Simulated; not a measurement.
# AlZnReTe4, r2SCAN: a self-consistent calculation at fixed positions

Program: an electronic-structure code (development build), plane waves with its own PAW datasets. The cell is a crystal's, with a point defect. It was generated, and needn't be a real material.

## Input

Lengths are in Å, energies in eV and positions fractional. Keys for the starting density, mixing and convergence are left out.

```yaml
crystal:
  lattice:
    - [-0.008266, 6.026516, 0.06898]
    - [5.970157, -0.008266, 0.046787]
    - [2.933296, 2.938874, -5.997806]
  atoms:
    - { symbol: Al, position: [0.500524, 0.511073, 0.007488] }
    - { symbol: Zn, position: [0.98725, 0.995525, 0.996523] }
    - { symbol: Re, position: [0.733489, 0.226808, 0.496615] }
    - { symbol: Te, position: [0.396211, 0.372942, 0.752054] }
    - { symbol: Te, position: [0.627714, 0.117088, 0.250085] }
    - { symbol: Te, position: [0.887286, 0.88167, 0.757263] }
    - { symbol: Te, position: [0.104158, 0.641376, 0.239817] }
kpoints:
  mp_grid: { grid: [4, 4, 3], shift: [0.5, 0.0, 0.0] }
magnetization:
  spin_polarized: false
scf:
  occupations: { method: methfessel_paxton, width: 0.0742 }
  lower_state_search: "off"
hamiltonian:
  pseudopotentials: { kind: paw }
  xc: r2scan
basis:
  ecutwfc: 500
```

## Result

- Free energy: -42725.1363 eV per cell, -6103.5909 eV per atom (its zero depends on the PAW datasets)
- Energy extrapolated to zero smearing: -42725.1368 eV per cell
- Valence electrons: 94
- k-points at the start of the run: 24
- Spin: not polarised

Electrons near each atom are the smooth valence density's integral over a sphere (radii in Å: Al 1.40, Zn 1.40, Re 1.40, Te 1.40). The spheres may overlap, only waves up to 11 Å⁻¹ are summed, and the values aren't ionic charges.

| Atom | Electrons |
|---|---|
| Al 1 | 2.06 |
| Zn 2 | 11.54 |
| Re 3 | 13.66 |
| Te 4 | 14.22 |
| Te 5 | 14.35 |
| Te 6 | 14.27 |
| Te 7 | 14.20 |

Long-wave Fourier components of the smooth valence density, as its integral over the cell times exp(-iG·r), in electrons:

| h k l | d, Å | Re | Im |
|---|---|---|---|
| 0 0 1 | 6.054 | 1.57 | -0.09 |
| 1 0 0 | 5.445 | 8.34 | 15.1 |
| 0 1 0 | 5.388 | 12.5 | -10.8 |
| 1 0 1 | 5.345 | 12.2 | -12.9 |
| 0 1 1 | 5.321 | 8.45 | 12.6 |
| 1 -1 0 | 4.247 | 0.21 | -3.10 |
| 1 1 1 | 4.234 | 0.50 | 3.22 |
| 1 1 0 | 3.515 | 21.0 | 45.7 |
| 1 -1 -1 | 3.485 | 19.1 | -42.4 |
| 1 -1 1 | 3.469 | 19.4 | 42.0 |
| 1 1 2 | 3.426 | 16.8 | -37.4 |
| 1 0 -1 | 3.390 | 9.10 | -7.45 |
| 0 1 -1 | 3.368 | 5.48 | 10.7 |
| 0 1 2 | 3.319 | 8.94 | -7.34 |

This state isn't known to be the ground state.
